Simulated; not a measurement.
# Ni2O8W2Sn3Cs, r2SCAN +U: a self-consistent calculation at fixed positions

Program: an electronic-structure code (development build), plane waves with its own PAW datasets. The cell is a stack of two films. It was generated, and needn't be a real material.

## Input

Lengths are in Å, energies in eV and positions fractional. Keys for the starting density, mixing and convergence are left out.

```yaml
crystal:
  lattice:
    - [4.74244, -0.016345, -0.032929]
    - [0.015596, -4.898404, 0.002597]
    - [-0.078249, -0.005959, 11.396694]
  atoms:
    - { symbol: Ni, position: [0.887187, 0.943695, 0.305112] }
    - { symbol: Ni, position: [0.879469, 0.457864, 0.169773] }
    - { symbol: O, position: [0.613926, 0.629859, 0.055446] }
    - { symbol: O, position: [0.15253, 0.2565, 0.035998] }
    - { symbol: O, position: [0.142322, 0.798681, 0.441786] }
    - { symbol: O, position: [0.600016, 0.130472, 0.422796] }
    - { symbol: O, position: [0.64593, 0.166863, 0.183276] }
    - { symbol: O, position: [0.134678, 0.797064, 0.177317] }
    - { symbol: O, position: [0.124062, 0.323773, 0.310129] }
    - { symbol: O, position: [0.63968, 0.608419, 0.289507] }
    - { symbol: W, position: [0.354999, 0.970456, 0.078633] }
    - { symbol: W, position: [0.381566, 0.479064, 0.398968] }
    - { symbol: Sn, position: [0.694315, 0.368905, 0.84617] }
    - { symbol: Sn, position: [0.19875, 0.415807, 0.631265] }
    - { symbol: Sn, position: [0.182386, 0.88633, 0.846385] }
    - { symbol: Cs, position: [0.711799, 0.905912, 0.620814] }
kpoints:
  mp_grid: { grid: [4, 4, 2], shift: [0.0, 0.5, 0.5] }
magnetization:
  spin_polarized: false
scf:
  occupations: { method: fermi_dirac }
  lower_state_search: "off"
hamiltonian:
  pseudopotentials: { kind: paw }
  xc: r2scan
  hubbard:
    projectors: all-electron-ortho-atomic
    sites:
      - { species: Ni, l: d, u: 6.74, j: 0.62 }
      - { species: W, l: d, u: 2.71, j: 0.75 }
basis:
  ecutwfc: 500
```

## Result

- Free energy: -60818.9416 eV per cell, -3801.1839 eV per atom (its zero depends on the PAW datasets)
- Energy extrapolated to zero smearing: -60818.8701 eV per cell
- Valence electrons: 163
- k-points at the start of the run: 16
- Spin: not polarised

Electrons near each atom are the smooth valence density's integral over a sphere (radii in Å: Ni 1.38, O 0.95, W 1.40, Sn 1.40, Cs 1.40). The spheres may overlap, only waves up to 11 Å⁻¹ are summed, and the values aren't ionic charges.

| Atom | Electrons |
|---|---|
| Ni 1 | 17.56 |
| Ni 2 | 18.09 |
| O 3 | 5.60 |
| O 4 | 5.76 |
| O 5 | 5.64 |
| O 6 | 5.64 |
| O 7 | 5.70 |
| O 8 | 5.84 |
| O 9 | 5.81 |
| O 10 | 5.76 |
| W 11 | 13.23 |
| W 12 | 13.13 |
| Sn 13 | 12.00 |
| Sn 14 | 12.18 |
| Sn 15 | 12.16 |
| Cs 16 | 6.80 |

Eigenvalues of the Hubbard occupation matrices (for one spin):

- Ni 1 3d: 0.29 0.94 0.99 0.99 1.00
- Ni 2 3d: 0.29 0.92 0.99 0.99 0.99
- W 11 5d: 0.33 0.34 0.37 0.38 0.48
- W 12 5d: 0.34 0.37 0.38 0.39 0.45

Long-wave Fourier components of the smooth valence density, as its integral over the cell times exp(-iG·r), in electrons:

| h k l | d, Å | Re | Im |
|---|---|---|---|
| 0 0 1 | 11.396 | 5.59 | -38.7 |
| 0 0 2 | 5.698 | -20.1 | 2.10 |
| 0 1 0 | 4.898 | -5.35 | -2.53 |
| 1 0 0 | 4.742 | 11.1 | 0.11 |
| 0 1 1 | 4.502 | 6.49 | -2.42 |
| 0 1 -1 | 4.498 | -0.39 | -0.51 |
| 1 0 -1 | 4.400 | -15.1 | 14.3 |
| 1 0 1 | 4.357 | 16.4 | -6.38 |
| 0 0 3 | 3.799 | -4.69 | -3.75 |
| 0 1 2 | 3.716 | -1.21 | 10.5 |
| 0 1 -2 | 3.712 | 6.22 | -11.0 |
| 1 0 -2 | 3.670 | -17.8 | -16.6 |
| 1 0 2 | 3.620 | -21.1 | -25.2 |
| 1 1 0 | 3.418 | 9.64 | -0.27 |

This state isn't known to be the ground state.
